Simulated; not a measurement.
# Si4Hf4Ag4, a composed functional: a self-consistent calculation at fixed positions

Program: an electronic-structure code (development build), plane waves with its own PAW datasets. The cell is a known structure type with other elements put in, at an estimated volume. It was generated, and needn't be a real material.

## Input

Lengths are in Å, energies in eV and positions fractional. Keys for the starting density, mixing and convergence are left out.

```yaml
crystal:
  lattice:
    - [6.697523, 0.0, 0.0]
    - [0.0, 3.971062, 0.0]
    - [0.0, 0.0, 7.676227]
  atoms:
    - { symbol: Si, position: [0.7573, 0.25, 0.6223] }
    - { symbol: Si, position: [0.7427, 0.75, 0.1223] }
    - { symbol: Si, position: [0.2573, 0.25, 0.8777] }
    - { symbol: Si, position: [0.2427, 0.75, 0.3777] }
    - { symbol: Hf, position: [0.0257, 0.25, 0.1779] }
    - { symbol: Hf, position: [0.4743, 0.75, 0.6779] }
    - { symbol: Hf, position: [0.5257, 0.25, 0.3221] }
    - { symbol: Hf, position: [0.9743, 0.75, 0.8221] }
    - { symbol: Ag, position: [0.1448, 0.25, 0.5631] }
    - { symbol: Ag, position: [0.3552, 0.75, 0.0631] }
    - { symbol: Ag, position: [0.6448, 0.25, 0.9369] }
    - { symbol: Ag, position: [0.8552, 0.75, 0.4369] }
kpoints:
  mp_grid: { grid: [3, 5, 3], shift: [0.5, 0.0, 0.0] }
magnetization:
  spin_polarized: false
scf:
  occupations: { method: fermi_dirac, width: 0.0308 }
  lower_state_search: "off"
hamiltonian:
  pseudopotentials: { kind: paw }
  xc:
    exchange: { pbe: { weight: 1.0, kappa: 0.711, mu: 0.2384 } }
    correlation: lyp
basis:
  ecutwfc: 420
```

## Result

- Free energy: -95883.6414 eV per cell, -7990.3035 eV per atom (its zero depends on the PAW datasets)
- Energy extrapolated to zero smearing: -95883.6317 eV per cell
- Valence electrons: 196
- k-points at the start of the run: 12
- Spin: not polarised

Electrons near each atom are the smooth valence density's integral over a sphere (radii in Å: Si 1.40, Hf 1.40, Ag 1.40). The spheres may overlap, only waves up to 11 Å⁻¹ are summed, and the values aren't ionic charges.

| Atom | Electrons |
|---|---|
| Si 1 | 3.70 |
| Si 2 | 3.70 |
| Si 3 | 3.70 |
| Si 4 | 3.70 |
| Hf 5 | 23.97 |
| Hf 6 | 23.97 |
| Hf 7 | 23.97 |
| Hf 8 | 23.97 |
| Ag 9 | 18.42 |
| Ag 10 | 18.42 |
| Ag 11 | 18.42 |
| Ag 12 | 18.42 |

Long-wave Fourier components of the smooth valence density, as its integral over the cell times exp(-iG·r), in electrons:

| h k l | d, Å | Re | Im |
|---|---|---|---|
| 1 0 1 | 5.047 | 1.22 | 0.00 |
| 1 0 -1 | 5.047 | 1.22 | 0.00 |
| 0 0 2 | 3.838 | -7.91 | 0.00 |
| 0 1 1 | 3.527 | -42.6 | 0.00 |
| 0 1 -1 | 3.527 | 42.6 | 0.00 |
| 2 0 0 | 3.349 | 51.1 | 0.00 |
| 1 0 2 | 3.330 | -33.9 | 0.00 |
| 1 0 -2 | 3.330 | 33.9 | 0.00 |
| 1 1 1 | 3.121 | 29.1 | 0.00 |
| 1 1 -1 | 3.121 | 29.1 | 0.00 |
| 1 -1 1 | 3.121 | -29.1 | 0.00 |
| 1 -1 -1 | 3.121 | -29.1 | 0.00 |
| 2 0 1 | 3.069 | -1.17 | 0.00 |
| 2 0 -1 | 3.069 | 1.17 | 0.00 |

This state isn't known to be the ground state.
